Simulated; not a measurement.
# AsLa6, PBE: a self-consistent calculation at fixed positions

Program: an electronic-structure code (development build), plane waves with its own PAW datasets. The system is an isolated atom, molecule or cluster in a periodic box.

## Input

Lengths are in Å, energies in eV and positions fractional. Keys for the starting density, mixing and convergence are left out.

```yaml
crystal:
  lattice:
    - [14.005316, 0.0, 0.0]
    - [0.0, 14.005316, 0.0]
    - [0.0, 0.0, 14.005316]
  atoms:
    - { symbol: As, position: [0.5, 0.5, 0.5] }
    - { symbol: La, position: [0.5, 0.280451851, 0.5] }
    - { symbol: La, position: [0.5, 0.719548149, 0.5] }
    - { symbol: La, position: [0.719548149, 0.5, 0.5] }
    - { symbol: La, position: [0.5, 0.5, 0.280451851] }
    - { symbol: La, position: [0.5, 0.5, 0.719548149] }
    - { symbol: La, position: [0.280451851, 0.5, 0.5] }
  symmetry: { detect: false, time_reversal: true }
kpoints:
  mp_grid: { grid: [1, 1, 1], shift: [0.0, 0.0, 0.0] }
magnetization:
  spin_polarized: false
scf:
  occupations: { method: gaussian, width: 0.076 }
  lower_state_search: "off"
hamiltonian:
  pseudopotentials: { kind: paw }
  xc: pbe
basis:
  ecutwfc: 420
```

## Result

- Free energy: -42344.8087 eV per cell, -6049.2584 eV per atom (its zero depends on the PAW datasets)
- Energy extrapolated to zero smearing: -42344.6935 eV per cell
- Valence electrons: 81
- k-points at the start of the run: 1
- Spin: not polarised

Electrons near each atom are the smooth valence density's integral over a sphere (radii in Å: As 1.40, La 1.40). The spheres may overlap, only waves up to 11 Å⁻¹ are summed, and the values aren't ionic charges.

| Atom | Electrons |
|---|---|
| As 1 | 14.07 |
| La 2 | 8.11 |
| La 3 | 8.11 |
| La 4 | 8.11 |
| La 5 | 8.11 |
| La 6 | 8.11 |
| La 7 | 8.11 |

Long-wave Fourier components of the smooth valence density, as its integral over the cell times exp(-iG·r), in electrons:

| h k l | d, Å | Re | Im |
|---|---|---|---|
| 0 0 1 | 14.005 | -60.1 | 0.00 |
| 0 1 0 | 14.005 | -60.1 | 0.00 |
| 1 0 0 | 14.005 | -60.1 | 0.00 |
| 0 1 1 | 9.903 | 41.8 | 0.00 |
| 0 1 -1 | 9.903 | 41.8 | 0.00 |
| 1 0 1 | 9.903 | 41.8 | 0.00 |
| 1 0 -1 | 9.903 | 41.8 | 0.00 |
| 1 1 0 | 9.903 | 41.8 | 0.00 |
| 1 -1 0 | 9.903 | 41.8 | 0.00 |
| 1 1 1 | 8.086 | -25.5 | 0.00 |
| 1 1 -1 | 8.086 | -25.5 | 0.00 |
| 1 -1 1 | 8.086 | -25.5 | 0.00 |
| 1 -1 -1 | 8.086 | -25.5 | 0.00 |
| 0 0 2 | 7.003 | 32.2 | 0.00 |

This state isn't known to be the ground state.
